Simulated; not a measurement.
# C2O2H5, HSE06: a self-consistent calculation at fixed positions

Program: an electronic-structure code (development build), plane waves with its own PAW datasets. The cell is a crystal's, with a point defect. It was generated, and needn't be a real material.

## Input

Lengths are in Å, energies in eV and positions fractional. Keys for the starting density, mixing and convergence are left out.

```yaml
crystal:
  lattice:
    - [0.664833, 2.962437, 2.405381]
    - [2.145375, -3.143728, 2.452731]
    - [2.873225, 3.168756, -2.448298]
  atoms:
    - { symbol: C, position: [0.889463, 0.755047, 0.423371] }
    - { symbol: C, position: [0.633117, 0.717346, 0.687759] }
    - { symbol: O, position: [0.914225, 0.535161, 0.155311] }
    - { symbol: O, position: [0.068391, 0.003168, 0.485989] }
    - { symbol: H, position: [0.409648, 0.564764, 0.60837] }
    - { symbol: H, position: [0.764227, 0.615501, 0.801196] }
    - { symbol: H, position: [0.312618, 0.997574, 0.126421] }
    - { symbol: H, position: [0.29205, 0.118022, 0.84734] }
    - { symbol: H, position: [0.659134, 0.196702, 0.992274] }
kpoints:
  mp_grid: { grid: [3, 3, 3], shift: [0, 0, 0] }
magnetization:
  spin_polarized: false
scf:
  occupations: { method: cold, width: 0.0156 }
hamiltonian:
  pseudopotentials: { kind: paw }
  xc: hse06
basis:
  ecutwfc: 420
```

## Result

The hybrid ran on the mesh above. Its free energy and density were then corrected to a 5×5×4 mesh, by adding the change that a PBE run showed between the two meshes.

- Free energy: -1706.5939 eV per cell, -189.6215 eV per atom (its zero depends on the PAW datasets)
- Valence electrons: 25
- k-points at the start of the run: 14
- Spin: not polarised

Electrons near each atom are the smooth valence density's integral over a sphere (radii in Å: C 1.06, O 0.95, H 0.66). The spheres may overlap, only waves up to 11 Å⁻¹ are summed, and the values aren't ionic charges.

| Atom | Electrons |
|---|---|
| C 1 | 5.97 |
| C 2 | 4.36 |
| O 3 | 5.97 |
| O 4 | 5.99 |
| H 5 | 0.86 |
| H 6 | 0.83 |
| H 7 | 0.38 |
| H 8 | 0.44 |
| H 9 | 0.37 |

Long-wave Fourier components of the smooth valence density, as its integral over the cell times exp(-iG·r), in electrons:

| h k l | d, Å | Re | Im |
|---|---|---|---|
| 0 0 1 | 4.273 | -4.63 | -1.82 |
| 0 1 0 | 4.067 | -0.28 | 6.33 |
| 0 1 -1 | 3.891 | -5.56 | -5.71 |
| 1 0 0 | 3.715 | 7.54 | 3.83 |
| 1 0 1 | 3.257 | -2.53 | -4.97 |
| 1 -1 1 | 3.053 | -13.0 | 4.25 |
| 1 1 0 | 2.761 | -2.89 | -4.13 |
| 1 -1 0 | 2.725 | 4.25 | -5.77 |
| 1 0 -1 | 2.498 | -2.75 | 6.39 |
| 0 1 1 | 2.466 | -5.44 | -0.47 |
| 1 1 -1 | 2.427 | -5.77 | -1.63 |
| 0 1 -2 | 2.350 | 4.44 | -5.60 |
| 1 -1 2 | 2.298 | 3.28 | 1.58 |
| 0 2 -1 | 2.246 | -0.48 | 2.76 |

This state isn't known to be the ground state.
